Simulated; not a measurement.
# Ho, PBE: a self-consistent calculation at fixed positions

Program: an electronic-structure code (development build), plane waves with its own PAW datasets. The cell is a known structure type with other elements put in, then strained and with its atoms displaced. It was generated, and needn't be a real material.

## Input

Lengths are in Å, energies in eV and positions fractional. Keys for the starting density, mixing and convergence are left out.

```yaml
crystal:
  lattice:
    - [-0.003472, 2.397893, 2.403219]
    - [2.403132, -0.000591, 2.400338]
    - [2.404127, 2.396007, -0.001586]
  atoms:
    - { symbol: Ho, position: [0.024523, 0.979059, 0.034861] }
kpoints:
  mp_grid: { grid: [6, 6, 6], shift: [0.5, 0.0, 0.5] }
magnetization:
  spin_polarized: false
scf:
  occupations: { method: fermi_dirac }
  lower_state_search: "off"
hamiltonian:
  pseudopotentials: { kind: paw }
  xc: pbe
basis:
  ecutwfc: 420
```

## Result

- Free energy: -11316.9641 eV per cell, -11316.9641 eV per atom (its zero depends on the PAW datasets)
- Energy extrapolated to zero smearing: -11316.6485 eV per cell
- Valence electrons: 21
- k-points at the start of the run: 108
- Spin: not polarised

Electrons near each atom are the smooth valence density's integral over a sphere (radii in Å: Ho 1.40). The spheres may overlap, only waves up to 11 Å⁻¹ are summed, and the values aren't ionic charges.

| Atom | Electrons |
|---|---|
| Ho 1 | 19.06 |

Long-wave Fourier components of the smooth valence density, as its integral over the cell times exp(-iG·r), in electrons:

| h k l | d, Å | Re | Im |
|---|---|---|---|
| 1 0 0 | 2.776 | 12.7 | -1.97 |
| 0 0 1 | 2.773 | 12.5 | -2.78 |
| 0 1 0 | 2.772 | 12.7 | 1.68 |
| 1 1 1 | 2.771 | 12.4 | -3.06 |
| 0 1 1 | 2.405 | 11.4 | -1.00 |
| 1 1 0 | 2.403 | 11.4 | -0.26 |
| 1 0 1 | 2.397 | 10.6 | -4.16 |
| 1 0 -1 | 1.701 | 7.54 | 0.49 |
| 1 -1 0 | 1.699 | 7.23 | -2.12 |
| 1 2 1 | 1.698 | 7.49 | -0.83 |
| 2 1 1 | 1.697 | 6.94 | -2.90 |
| 1 1 2 | 1.697 | 6.74 | -3.34 |
| 0 1 -1 | 1.696 | 7.06 | 2.58 |
| 1 -1 -1 | 1.451 | 5.62 | -0.38 |

This state isn't known to be the ground state.
